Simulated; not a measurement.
# Li2Pt2Ga4, r2SCAN: a self-consistent calculation at fixed positions

Program: an electronic-structure code (development build), plane waves with its own PAW datasets. The cell is strained, with displaced atoms. It was generated, and needn't be a real material.

## Input

Lengths are in Å, energies in eV and positions fractional. Keys for the starting density, mixing and convergence are left out.

```yaml
crystal:
  lattice:
    - [-3.152028, 5.96208, 3.188835]
    - [2.898682, -0.040035, 3.015559]
    - [2.986869, 2.962571, -0.128222]
  atoms:
    - { symbol: Li, position: [0.98241, 0.880003, 0.093715] }
    - { symbol: Li, position: [0.494131, 0.516856, 0.028886] }
    - { symbol: Pt, position: [0.290597, 0.737576, 0.46896] }
    - { symbol: Pt, position: [0.740319, 0.323255, 0.472541] }
    - { symbol: Ga, position: [0.111086, 0.357057, 0.284705] }
    - { symbol: Ga, position: [0.668222, 0.949329, 0.091073] }
    - { symbol: Ga, position: [0.421248, 0.128867, 0.76283] }
    - { symbol: Ga, position: [0.886798, 0.59445, 0.660444] }
kpoints:
  mp_grid: { grid: [3, 5, 5], shift: [0.5, 0.0, 0.5] }
magnetization:
  spin_polarized: false
scf:
  occupations: { method: fermi_dirac }
  lower_state_search: "off"
hamiltonian:
  pseudopotentials: { kind: paw }
  xc: r2scan
basis:
  ecutwfc: 500
```

## Result

- Free energy: -40645.8182 eV per cell, -5080.7273 eV per atom (its zero depends on the PAW datasets)
- Energy extrapolated to zero smearing: -40645.7903 eV per cell
- Valence electrons: 94
- k-points at the start of the run: 38
- Spin: not polarised

Electrons near each atom are the smooth valence density's integral over a sphere (radii in Å: Li 1.40, Pt 1.40, Ga 1.40). The spheres may overlap, only waves up to 11 Å⁻¹ are summed, and the values aren't ionic charges.

| Atom | Electrons |
|---|---|
| Li 1 | 3.50 |
| Li 2 | 3.23 |
| Pt 3 | 17.07 |
| Pt 4 | 17.68 |
| Ga 5 | 12.15 |
| Ga 6 | 12.62 |
| Ga 7 | 12.47 |
| Ga 8 | 12.77 |

Long-wave Fourier components of the smooth valence density, as its integral over the cell times exp(-iG·r), in electrons:

| h k l | d, Å | Re | Im |
|---|---|---|---|
| 1 0 0 | 7.166 | -3.36 | 5.53 |
| 0 1 0 | 3.678 | -5.43 | -3.34 |
| 1 0 1 | 3.634 | -9.39 | -2.73 |
| 0 0 1 | 3.584 | -19.3 | -2.97 |
| 2 0 0 | 3.583 | -15.9 | 5.11 |
| 0 1 1 | 3.546 | 17.8 | 2.44 |
| 1 -1 0 | 3.453 | -25.4 | -2.56 |
| 1 1 1 | 3.392 | -20.0 | 5.16 |
| 1 1 0 | 3.117 | -9.35 | 1.18 |
| 1 -1 -1 | 3.000 | -7.05 | 12.0 |
| 2 0 1 | 2.981 | -8.33 | -2.82 |
| 1 0 -1 | 2.899 | -4.28 | 10.5 |
| 2 -1 0 | 2.745 | 11.7 | 0.15 |
| 2 1 1 | 2.740 | 7.59 | 8.43 |

This state isn't known to be the ground state.
